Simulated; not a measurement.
# Gd6H2Co2, PBE: a self-consistent calculation at fixed positions

Program: an electronic-structure code (development build), plane waves with its own PAW datasets. The cell is a known structure type with other elements put in, then strained and with its atoms displaced. It was generated, and needn't be a real material.

## Input

Lengths are in Å, energies in eV and positions fractional. Keys for the starting density, mixing and convergence are left out.

```yaml
crystal:
  lattice:
    - [0.021524, 3.658111, 0.00378]
    - [6.513989, -1.791202, -0.025461]
    - [3.065328, 0.008663, -8.753662]
  atoms:
    - { symbol: Gd, position: [0.487342, 0.770394, 0.967332] }
    - { symbol: Gd, position: [0.625488, 0.213677, 0.047623] }
    - { symbol: Gd, position: [0.427387, 0.728873, 0.324024] }
    - { symbol: Gd, position: [0.647056, 0.257728, 0.633187] }
    - { symbol: Gd, position: [0.093053, 0.210592, 0.319172] }
    - { symbol: Gd, position: [0.919981, 0.83417, 0.666146] }
    - { symbol: H, position: [0.99317, 0.05623, 0.868143] }
    - { symbol: H, position: [0.939799, 0.934216, 0.137537] }
    - { symbol: Co, position: [0.262603, 0.497638, 0.776286] }
    - { symbol: Co, position: [0.721163, 0.510444, 0.248625] }
kpoints:
  mp_grid: { grid: [5, 3, 2], shift: [0.5, 0.5, 0.5] }
magnetization:
  spin_polarized: true
scf:
  occupations: { method: fermi_dirac, width: 0.078 }
hamiltonian:
  pseudopotentials: { kind: paw }
  xc: pbe
basis:
  ecutwfc: 420
```

## Result

- Free energy: -66276.4484 eV per cell, -6627.6448 eV per atom (its zero depends on the PAW datasets)
- Energy extrapolated to zero smearing: -66276.3337 eV per cell
- Valence electrons: 144
- k-points at the start of the run: 15
- Spin: collinear
- Total spin moment of the cell: about -0.5 μB

Electrons near each atom are the smooth valence density's integral over a sphere (radii in Å: Gd 1.40, H 0.66, Co 1.39). The spheres may overlap, only waves up to 11 Å⁻¹ are summed, and the values aren't ionic charges. The spin moments are the program's own, from other spheres that don't overlap.

| Atom | Electrons | Spin moment, μB |
|---|---|---|
| Gd 1 | 15.84 | -6.76 |
| Gd 2 | 15.84 | 6.85 |
| Gd 3 | 15.98 | 6.79 |
| Gd 4 | 15.76 | -6.96 |
| Gd 5 | 16.01 | -6.88 |
| Gd 6 | 15.89 | 6.95 |
| H 7 | 0.59 | 0.00 |
| H 8 | 0.61 | 0.00 |
| Co 9 | 16.42 | -0.74 |
| Co 10 | 16.96 | 0.09 |

Long-wave Fourier components of the smooth valence density, as its integral over the cell times exp(-iG·r), in electrons:

| h k l | d, Å | Re | Im |
|---|---|---|---|
| 0 0 1 | 8.742 | 2.27 | -5.01 |
| 0 1 0 | 6.150 | -15.7 | -0.60 |
| 0 1 1 | 6.074 | -6.26 | 7.82 |
| 0 1 -1 | 4.388 | 4.51 | -0.40 |
| 0 0 2 | 4.371 | -30.1 | -1.69 |
| 0 1 2 | 4.306 | 12.1 | -13.0 |
| 1 0 0 | 3.517 | -19.7 | 11.0 |
| 1 -1 0 | 3.495 | -0.31 | 11.5 |
| 1 0 1 | 3.374 | -10.6 | 6.67 |
| 1 -1 -1 | 3.359 | -8.09 | 9.43 |
| 0 2 1 | 3.262 | -18.0 | 2.36 |
| 1 0 -1 | 3.163 | -24.5 | -4.30 |
| 1 -1 1 | 3.142 | -14.3 | 4.78 |
| 0 1 -2 | 3.107 | 37.4 | 5.31 |

This state isn't known to be the ground state.
